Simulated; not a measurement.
# Zn6Tb2, a composed functional: a self-consistent calculation at fixed positions

Program: an electronic-structure code (development build), plane waves with its own PAW datasets. The cell is a known structure type with other elements put in, at an estimated volume. It was generated, and needn't be a real material.

## Input

Lengths are in Å, energies in eV and positions fractional. Keys for the starting density, mixing and convergence are left out.

```yaml
crystal:
  lattice:
    - [3.063015, 4.825689, 0.0]
    - [3.063015, -4.825689, 0.0]
    - [0.0, 0.0, -4.267897]
  atoms:
    - { symbol: Zn, position: [0.3079, 0.1179, 0.75] }
    - { symbol: Zn, position: [0.6921, 0.8821, 0.25] }
    - { symbol: Zn, position: [0.1179, 0.3079, 0.25] }
    - { symbol: Zn, position: [0.8821, 0.6921, 0.75] }
    - { symbol: Zn, position: [0.8249, 0.1751, 0.75] }
    - { symbol: Zn, position: [0.1751, 0.8249, 0.25] }
    - { symbol: Tb, position: [0.3679, 0.6321, 0.75] }
    - { symbol: Tb, position: [0.6321, 0.3679, 0.25] }
kpoints:
  mp_grid: { grid: [4, 4, 4], shift: [0.5, 0.5, 0.0] }
magnetization:
  spin_polarized: false
scf:
  occupations: { method: fermi_dirac }
  lower_state_search: "off"
hamiltonian:
  pseudopotentials: { kind: paw }
  xc: { exchange: { b88: 0.16, slater: 0.84 }, correlation: lyp }
basis:
  ecutwfc: 420
```

## Result

- Free energy: -38784.1234 eV per cell, -4848.0154 eV per atom (its zero depends on the PAW datasets)
- Energy extrapolated to zero smearing: -38783.3461 eV per cell
- Valence electrons: 110
- k-points at the start of the run: 18
- Spin: not polarised

Electrons near each atom are the smooth valence density's integral over a sphere (radii in Å: Zn 1.40, Tb 1.40). The spheres may overlap, only waves up to 11 Å⁻¹ are summed, and the values aren't ionic charges.

| Atom | Electrons |
|---|---|
| Zn 1 | 11.55 |
| Zn 2 | 11.55 |
| Zn 3 | 11.55 |
| Zn 4 | 11.55 |
| Zn 5 | 11.47 |
| Zn 6 | 11.47 |
| Tb 7 | 17.10 |
| Tb 8 | 17.10 |

Long-wave Fourier components of the smooth valence density, as the integral over the cell of the density times exp(-iG·r), in electrons:

| h k l | d, Å | Re | Im |
|---|---|---|---|
| 0 1 0 | 5.172 | -3.75 | 0.00 |
| 1 0 0 | 5.172 | -3.75 | 0.00 |
| 1 -1 0 | 4.826 | 0.28 | 0.00 |
| 0 1 1 | 3.292 | -7.16 | 0.00 |
| 0 1 -1 | 3.292 | 7.16 | 0.00 |
| 1 0 1 | 3.292 | 7.16 | 0.00 |
| 1 0 -1 | 3.292 | -7.16 | 0.00 |
| 1 -1 1 | 3.197 | -5.86 | 0.00 |
| 1 -1 -1 | 3.197 | 5.86 | 0.00 |
| 1 1 0 | 3.063 | 10.1 | 0.00 |
| 1 -2 0 | 2.848 | -0.14 | 0.00 |
| 2 -1 0 | 2.848 | -0.14 | 0.00 |
| 0 2 0 | 2.586 | -21.1 | 0.00 |
| 2 0 0 | 2.586 | -21.1 | 0.00 |

This state isn't known to be the ground state. Spin polarisation was switched off, and a magnetic state may lie much lower.
